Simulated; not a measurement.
# Mg2F4, r2SCAN: a self-consistent calculation at fixed positions

Program: an electronic-structure code (development build), plane waves with its own PAW datasets. The cell matches entry 9007534 of the Crystallography Open Database, at 0.978 times its volume per atom.

## Input

Lengths are in Å, energies in eV and positions fractional. Keys for the starting density, mixing and convergence are left out.

```yaml
crystal:
  lattice:
    - [4.587007, 0.0, 0.0]
    - [0.0, 4.587007, 0.0]
    - [0.0, 0.0, 2.99352]
  atoms:
    - { symbol: Mg, position: [0.0, 0.0, 0.0] }
    - { symbol: Mg, position: [0.5, 0.5, 0.5] }
    - { symbol: F, position: [0.3028, 0.3028, 0.0] }
    - { symbol: F, position: [0.1972, 0.8028, 0.5] }
    - { symbol: F, position: [0.6972, 0.6972, 0.0] }
    - { symbol: F, position: [0.8028, 0.1972, 0.5] }
kpoints:
  mp_grid: { grid: [4, 4, 6], shift: [0.5, 0.5, 0.5] }
magnetization:
  spin_polarized: false
scf:
  occupations: { method: fermi_dirac }
  lower_state_search: "off"
hamiltonian:
  pseudopotentials: { kind: paw }
  xc: r2scan
total_charge: -2
basis:
  ecutwfc: 500
```

## Result

- Free energy: -7077.4753 eV per cell, -1179.5792 eV per atom (its zero depends on the PAW datasets)
- Energy extrapolated to zero smearing: -7077.4584 eV per cell
- Valence electrons: 50
- k-points at the start of the run: 9
- Spin: not polarised

Electrons near each atom are the smooth valence density's integral over a sphere (radii in Å: Mg 1.40, F 0.96). The spheres may overlap, only waves up to 11 Å⁻¹ are summed, and the values aren't ionic charges.

| Atom | Electrons |
|---|---|
| Mg 1 | 10.39 |
| Mg 2 | 10.39 |
| F 3 | 6.90 |
| F 4 | 6.90 |
| F 5 | 6.90 |
| F 6 | 6.90 |

Long-wave Fourier components of the smooth valence density, as its integral over the cell times exp(-iG·r), in electrons:

| h k l | d, Å | Re | Im |
|---|---|---|---|
| 1 1 0 | 3.244 | 16.9 | 0.00 |
| 1 -1 0 | 3.244 | 16.9 | 0.00 |
| 0 1 1 | 2.507 | 6.62 | 0.00 |
| 0 1 -1 | 2.507 | 6.62 | 0.00 |
| 1 0 1 | 2.507 | 6.62 | 0.00 |
| 1 0 -1 | 2.507 | 6.62 | 0.00 |
| 0 2 0 | 2.293 | -1.96 | 0.00 |
| 2 0 0 | 2.293 | -1.96 | 0.00 |
| 1 1 1 | 2.200 | -15.8 | 0.00 |
| 1 1 -1 | 2.200 | -15.8 | 0.00 |
| 1 -1 1 | 2.200 | 15.8 | 0.00 |
| 1 -1 -1 | 2.200 | 15.8 | 0.00 |
| 1 2 0 | 2.051 | 9.69 | 0.00 |
| 1 -2 0 | 2.051 | -9.69 | 0.00 |

This state isn't known to be the ground state.
